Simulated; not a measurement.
# O8Al4Ca2, LDA: a self-consistent calculation at fixed positions

Program: an electronic-structure code (development build), plane waves with its own PAW datasets. The cell is a slab in vacuum. It was generated, and needn't be a real material.

## Input

Lengths are in Å, energies in eV and positions fractional. Keys for the starting density, mixing and convergence are left out.

```yaml
crystal:
  lattice:
    - [7.04606, 0.0, 0.0]
    - [0.002149, -3.756, 0.0]
    - [0.0, 0.0, 22.06161688]
  atoms:
    - { symbol: O, position: [0.968209, 0.265016, 0.54249681] }
    - { symbol: O, position: [0.887708, 0.77726, 0.46838089] }
    - { symbol: O, position: [0.038813, 0.226434, 0.40897871] }
    - { symbol: O, position: [0.791596, 0.714102, 0.59145823] }
    - { symbol: Al, position: [0.827189, 0.230799, 0.46237884] }
    - { symbol: Al, position: [0.986626, 0.755358, 0.54718443] }
    - { symbol: Ca, position: [0.342068, 0.274184, 0.55837311] }
    - { symbol: Ca, position: [0.531136, 0.72382, 0.44311369] }
    - { symbol: O, position: [0.608526, 0.266839, 0.52324914] }
    - { symbol: O, position: [0.202029, 0.728698, 0.48690837] }
    - { symbol: O, position: [0.692476, 0.22053, 0.39021801] }
    - { symbol: O, position: [0.171723, 0.6968, 0.609782] }
    - { symbol: Al, position: [0.758911, 0.238741, 0.57510039] }
    - { symbol: Al, position: [0.128744, 0.732213, 0.41433168] }
kpoints:
  mp_grid: { grid: [3, 5, 1], shift: [0.0, 0.5, 0.0] }
magnetization:
  spin_polarized: false
scf:
  occupations: { method: fermi_dirac }
hamiltonian:
  pseudopotentials: { kind: paw }
  xc: lda
basis:
  ecutwfc: 420
efield:
  axis: 3
  dipole_correction: true
```

## Result

- Free energy: -10049.1494 eV per cell, -717.7964 eV per atom (its zero depends on the PAW datasets)
- Energy extrapolated to zero smearing: -10049.1185 eV per cell
- Valence electrons: 80
- k-points at the start of the run: 8
- Spin: not polarised

Electrons near each atom are the smooth valence density's integral over a sphere (radii in Å: O 0.95, Al 1.40, Ca 1.40). The spheres may overlap, only waves up to 11 Å⁻¹ are summed, and the values aren't ionic charges.

| Atom | Electrons |
|---|---|
| O 1 | 5.97 |
| O 2 | 5.87 |
| O 3 | 5.66 |
| O 4 | 5.82 |
| Al 5 | 3.89 |
| Al 6 | 4.58 |
| Ca 7 | 8.72 |
| Ca 8 | 8.54 |
| O 9 | 5.91 |
| O 10 | 5.76 |
| O 11 | 5.55 |
| O 12 | 5.55 |
| Al 13 | 5.13 |
| Al 14 | 3.16 |

Long-wave Fourier components of the smooth valence density, as its integral over the cell times exp(-iG·r), in electrons:

| h k l | d, Å | Re | Im |
|---|---|---|---|
| 0 0 1 | 22.062 | -71.8 | 0.88 |
| 0 0 2 | 11.031 | 50.4 | -1.68 |
| 0 0 3 | 7.354 | -23.8 | 2.29 |
| 1 0 0 | 7.046 | 6.75 | 4.59 |
| 1 0 1 | 6.712 | -0.99 | -2.14 |
| 1 0 -1 | 6.712 | -10.2 | -5.74 |
| 1 0 2 | 5.938 | -4.26 | -0.42 |
| 1 0 -2 | 5.938 | 9.77 | 4.90 |
| 0 0 4 | 5.515 | 1.02 | -2.58 |
| 1 0 3 | 5.088 | 6.71 | 2.07 |
| 1 0 -3 | 5.088 | -5.71 | -2.32 |
| 0 0 5 | 4.412 | 12.1 | 2.46 |
| 1 0 4 | 4.343 | -5.67 | -2.34 |
| 1 0 -4 | 4.343 | 0.30 | -0.89 |

This state isn't known to be the ground state.
